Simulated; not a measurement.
# GaBaTe6, PBE0: a self-consistent calculation at fixed positions

Program: an electronic-structure code (development build), plane waves with its own PAW datasets. The cell is a known structure type with other elements put in, at an estimated volume. It was generated, and needn't be a real material.

## Input

Lengths are in Å, energies in eV and positions fractional. Keys for the starting density, mixing and convergence are left out.

```yaml
crystal:
  lattice:
    - [6.144219, 0.0, 0.0]
    - [-0.851925, 6.084872, 0.0]
    - [-0.851925, -0.979505, 6.005515]
  atoms:
    - { symbol: Ga, position: [0.0, 0.0, 0.0] }
    - { symbol: Ba, position: [0.5, 0.5, 0.5] }
    - { symbol: Te, position: [0.746, 0.746, 0.085] }
    - { symbol: Te, position: [0.085, 0.746, 0.746] }
    - { symbol: Te, position: [0.746, 0.085, 0.746] }
    - { symbol: Te, position: [0.254, 0.254, 0.915] }
    - { symbol: Te, position: [0.254, 0.915, 0.254] }
    - { symbol: Te, position: [0.915, 0.254, 0.254] }
kpoints:
  mp_grid: { grid: [2, 2, 2], shift: [0, 0, 0] }
magnetization:
  spin_polarized: false
scf:
  occupations: { method: fermi_dirac }
hamiltonian:
  pseudopotentials: { kind: paw }
  xc: pbe0
basis:
  ecutwfc: 420
```

## Result

The hybrid ran on the mesh above. Its free energy and density were then corrected to a 3×3×3 mesh, by adding the change that a PBE run showed between the two meshes.

- Free energy: -51629.0612 eV per cell, -6453.6327 eV per atom (its zero depends on the PAW datasets)
- Valence electrons: 119
- k-points at the start of the run: 4
- Spin: not polarised

Electrons near each atom are the smooth valence density's integral over a sphere (radii in Å: Ga 1.40, Ba 1.40, Te 1.40). The spheres may overlap, only waves up to 11 Å⁻¹ are summed, and the values aren't ionic charges.

| Atom | Electrons |
|---|---|
| Ga 1 | 14.44 |
| Ba 2 | 7.33 |
| Te 3 | 14.27 |
| Te 4 | 14.27 |
| Te 5 | 14.27 |
| Te 6 | 14.27 |
| Te 7 | 14.27 |
| Te 8 | 14.27 |

Long-wave Fourier components of the smooth valence density, as its integral over the cell times exp(-iG·r), in electrons:

| h k l | d, Å | Re | Im |
|---|---|---|---|
| 0 0 1 | 6.005 | 26.6 | 0.00 |
| 0 1 0 | 6.005 | 26.6 | 0.00 |
| 1 0 0 | 6.005 | 26.6 | 0.00 |
| 0 1 -1 | 4.636 | 15.3 | 0.00 |
| 1 0 -1 | 4.636 | 15.3 | 0.00 |
| 1 -1 0 | 4.636 | 15.3 | 0.00 |
| 1 0 1 | 3.941 | 14.8 | 0.00 |
| 0 1 1 | 3.941 | 14.8 | 0.00 |
| 1 1 0 | 3.941 | 14.8 | 0.00 |
| 1 -1 1 | 3.670 | 24.9 | 0.00 |
| 1 1 -1 | 3.670 | 24.9 | 0.00 |
| 1 -1 -1 | 3.670 | 24.9 | 0.00 |
| 1 1 1 | 3.016 | -44.1 | 0.00 |
| 0 0 2 | 3.003 | -16.0 | 0.00 |

This state isn't known to be the ground state.
